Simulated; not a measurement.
# Li4Zn2Sn2Se8, r2SCAN: a self-consistent calculation at fixed positions

Program: an electronic-structure code (development build), plane waves with its own PAW datasets. The cell is strained, with displaced atoms. It was generated, and needn't be a real material.

## Input

Lengths are in Å, energies in eV and positions fractional. Keys for the starting density, mixing and convergence are left out.

```yaml
crystal:
  lattice:
    - [6.876536, -0.048301, -0.083962]
    - [-0.050798, 7.183035, -0.007063]
    - [-0.112011, -0.00831, 8.425762]
  atoms:
    - { symbol: Li, position: [0.378425, 0.151138, 0.351101] }
    - { symbol: Li, position: [0.86072, 0.834877, 0.868168] }
    - { symbol: Li, position: [0.372803, 0.649144, 0.081317] }
    - { symbol: Li, position: [0.854181, 0.32032, 0.604682] }
    - { symbol: Zn, position: [0.34529, 0.686377, 0.597865] }
    - { symbol: Zn, position: [0.865876, 0.317919, 0.115873] }
    - { symbol: Sn, position: [0.861761, 0.839039, 0.356827] }
    - { symbol: Sn, position: [0.382679, 0.153517, 0.863305] }
    - { symbol: Se, position: [0.460804, 0.807731, 0.354541] }
    - { symbol: Se, position: [0.957474, 0.159937, 0.870083] }
    - { symbol: Se, position: [0.458347, 0.318694, 0.624044] }
    - { symbol: Se, position: [0.958854, 0.665123, 0.104099] }
    - { symbol: Se, position: [0.503704, 0.796646, 0.857073] }
    - { symbol: Se, position: [0.99297, 0.154196, 0.349834] }
    - { symbol: Se, position: [0.98989, 0.688209, 0.605019] }
    - { symbol: Se, position: [0.480984, 0.337392, 0.122778] }
kpoints:
  mp_grid: { grid: [3, 3, 2], shift: [0.0, 0.0, 0.0] }
magnetization:
  spin_polarized: false
scf:
  occupations: { method: methfessel_paxton, width: 0.2482 }
  lower_state_search: "off"
hamiltonian:
  pseudopotentials: { kind: paw }
  xc: r2scan
basis:
  ecutwfc: 500
```

## Result

- Free energy: -63387.9475 eV per cell, -3961.7467 eV per atom (its zero depends on the PAW datasets)
- Energy extrapolated to zero smearing: -63387.9475 eV per cell
- Valence electrons: 192
- k-points at the start of the run: 10
- Spin: not polarised

Electrons near each atom are the smooth valence density's integral over a sphere (radii in Å: Li 1.40, Zn 1.40, Sn 1.40, Se 1.40). The spheres may overlap, only waves up to 11 Å⁻¹ are summed, and the values aren't ionic charges.

| Atom | Electrons |
|---|---|
| Li 1 | 2.75 |
| Li 2 | 2.93 |
| Li 3 | 2.84 |
| Li 4 | 2.56 |
| Zn 5 | 11.19 |
| Zn 6 | 11.17 |
| Sn 7 | 12.26 |
| Sn 8 | 12.13 |
| Se 9 | 15.06 |
| Se 10 | 15.03 |
| Se 11 | 15.12 |
| Se 12 | 15.07 |
| Se 13 | 15.06 |
| Se 14 | 15.17 |
| Se 15 | 15.11 |
| Se 16 | 15.07 |

Long-wave Fourier components of the smooth valence density, as the integral over the cell of the density times exp(-iG·r), in electrons:

| h k l | d, Å | Re | Im |
|---|---|---|---|
| 0 0 1 | 8.424 | 1.93 | -2.39 |
| 0 1 0 | 7.183 | 3.72 | 4.03 |
| 1 0 0 | 6.874 | -0.43 | 1.06 |
| 0 1 -1 | 5.471 | -3.53 | -23.2 |
| 0 1 1 | 5.460 | -1.40 | -21.3 |
| 1 0 -1 | 5.394 | -16.4 | 26.8 |
| 1 0 1 | 5.261 | 15.2 | -7.07 |
| 1 -1 0 | 5.002 | 6.02 | 1.06 |
| 1 1 0 | 4.931 | 5.30 | 2.82 |
| 1 -1 -1 | 4.333 | -5.37 | -1.50 |
| 1 1 -1 | 4.293 | -3.49 | -6.81 |
| 1 -1 1 | 4.269 | -2.65 | -7.98 |
| 1 1 1 | 4.220 | -11.6 | -12.3 |
| 0 0 2 | 4.212 | -2.47 | 0.63 |

This state isn't known to be the ground state.
